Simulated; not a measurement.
# GeNH5, PBE: a self-consistent calculation at fixed positions

Program: an electronic-structure code (development build), plane waves with its own PAW datasets. The system is an isolated atom, molecule or cluster in a periodic box.

## Input

Lengths are in Å, energies in eV and positions fractional. Keys for the starting density, mixing and convergence are left out.

```yaml
crystal:
  lattice:
    - [10.373277, 0.0, 0.0]
    - [0.0, 10.474428, 0.0]
    - [0.0, 0.0, 10.81297]
  atoms:
    - { symbol: Ge, position: [0.522857795, 0.513185679, 0.521012394] }
    - { symbol: "N", position: [0.378547261, 0.446264287, 0.439572625] }
    - { symbol: H, position: [0.640018634, 0.420766211, 0.515404102] }
    - { symbol: H, position: [0.492786512, 0.536123831, 0.654656717] }
    - { symbol: H, position: [0.557452961, 0.643494952, 0.465457658] }
    - { symbol: H, position: [0.359981366, 0.356505048, 0.467433964] }
    - { symbol: H, position: [0.409980604, 0.43216968, 0.345343283] }
kpoints:
  mp_grid: { grid: [1, 1, 1], shift: [0.0, 0.0, 0.0] }
magnetization:
  spin_polarized: false
scf:
  occupations: { method: fermi_dirac }
  lower_state_search: "off"
hamiltonian:
  pseudopotentials: { kind: paw }
  xc: pbe
basis:
  ecutwfc: 420
```

## Result

- Free energy: -4758.3275 eV per cell, -679.7611 eV per atom (its zero depends on the PAW datasets)
- Energy extrapolated to zero smearing: -4758.3275 eV per cell
- Valence electrons: 24
- k-points at the start of the run: 1
- Spin: not polarised

Electrons near each atom are the smooth valence density's integral over a sphere (radii in Å: Ge 1.40, N 1.02, H 0.66). The spheres may overlap, only waves up to 11 Å⁻¹ are summed, and the values aren't ionic charges.

| Atom | Electrons |
|---|---|
| Ge 1 | 13.71 |
| N 2 | 5.25 |
| H 3 | 0.69 |
| H 4 | 0.72 |
| H 5 | 0.69 |
| H 6 | 0.99 |
| H 7 | 0.86 |

Long-wave Fourier components of the smooth valence density, as its integral over the cell times exp(-iG·r), in electrons:

| h k l | d, Å | Re | Im |
|---|---|---|---|
| 0 0 1 | 10.813 | -21.9 | -0.31 |
| 0 1 0 | 10.474 | -21.9 | -1.04 |
| 1 0 0 | 10.373 | -20.6 | -1.66 |
| 0 1 1 | 7.523 | 18.9 | 0.88 |
| 0 1 -1 | 7.523 | 21.1 | 0.83 |
| 1 0 1 | 7.486 | 16.8 | 0.80 |
| 1 0 -1 | 7.486 | 20.8 | 1.54 |
| 1 1 0 | 7.370 | 17.2 | 1.55 |
| 1 -1 0 | 7.370 | 20.7 | 1.22 |
| 1 1 1 | 6.090 | -13.1 | 0.27 |
| 1 1 -1 | 6.090 | -18.4 | -2.31 |
| 1 -1 1 | 6.090 | -18.0 | -1.02 |
| 1 -1 -1 | 6.090 | -19.9 | -0.71 |
| 0 0 2 | 5.407 | 16.9 | 0.47 |

This state isn't known to be the ground state.
